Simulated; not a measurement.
# Li2P2S5, PBE: a self-consistent calculation at fixed positions

Program: an electronic-structure code (development build), plane waves with its own PAW datasets. The cell is a crystal's, with a point defect. It was generated, and needn't be a real material.

## Input

Lengths are in Å, energies in eV and positions fractional. Keys for the starting density, mixing and convergence are left out.

```yaml
crystal:
  lattice:
    - [5.545816, 3.495634, 0.000161]
    - [5.545472, -3.495088, -0.001117]
    - [3.787944, -0.000782, -5.291481]
  atoms:
    - { symbol: Li, position: [0.244593, 0.774521, 0.990341] }
    - { symbol: Li, position: [0.759601, 0.251256, 0.000112] }
    - { symbol: P, position: [0.159399, 0.163061, 0.416712] }
    - { symbol: P, position: [0.857323, 0.864439, 0.574543] }
    - { symbol: S, position: [0.757725, 0.22376, 0.504317] }
    - { symbol: S, position: [0.241931, 0.787678, 0.491063] }
    - { symbol: S, position: [0.803488, 0.809047, 0.31244] }
    - { symbol: S, position: [0.297205, 0.329589, 0.064728] }
    - { symbol: S, position: [0.684042, 0.677772, 0.948471] }
kpoints:
  mp_grid: { grid: [3, 3, 4], shift: [0.5, 0.5, 0.0] }
magnetization:
  spin_polarized: false
scf:
  occupations: { method: fermi_dirac }
  lower_state_search: "off"
hamiltonian:
  pseudopotentials: { kind: paw }
  xc: pbe
basis:
  ecutwfc: 420
```

## Result

- Free energy: -6435.3372 eV per cell, -715.0375 eV per atom (its zero depends on the PAW datasets)
- Energy extrapolated to zero smearing: -6435.3371 eV per cell
- Valence electrons: 46
- k-points at the start of the run: 19
- Spin: not polarised

Electrons near each atom are the smooth valence density's integral over a sphere (radii in Å: Li 1.40, P 1.39, S 1.32). The spheres may overlap, only waves up to 11 Å⁻¹ are summed, and the values aren't ionic charges.

| Atom | Electrons |
|---|---|
| Li 1 | 2.48 |
| Li 2 | 2.49 |
| P 3 | 5.13 |
| P 4 | 5.38 |
| S 5 | 5.49 |
| S 6 | 5.46 |
| S 7 | 5.34 |
| S 8 | 5.59 |
| S 9 | 5.41 |

Long-wave Fourier components of the smooth valence density, as its integral over the cell times exp(-iG·r), in electrons:

| h k l | d, Å | Re | Im |
|---|---|---|---|
| 1 0 0 | 5.526 | 3.08 | 4.02 |
| 0 1 0 | 5.524 | 3.73 | 3.99 |
| 0 0 1 | 5.291 | -3.61 | -4.89 |
| 1 1 1 | 5.263 | -4.86 | 2.23 |
| 0 1 1 | 4.764 | -10.4 | -2.19 |
| 1 0 1 | 4.763 | -8.78 | -2.87 |
| 1 1 0 | 4.509 | 1.68 | 2.15 |
| 1 -1 0 | 3.495 | 4.05 | 0.34 |
| 1 0 -1 | 3.282 | -3.51 | 0.07 |
| 0 1 -1 | 3.281 | -5.35 | 0.21 |
| 2 1 1 | 3.268 | 8.93 | 2.91 |
| 1 2 1 | 3.268 | 6.73 | 2.39 |
| 1 1 2 | 3.254 | 12.1 | -3.56 |
| 1 -1 -1 | 2.917 | 1.74 | 2.63 |

This state isn't known to be the ground state.
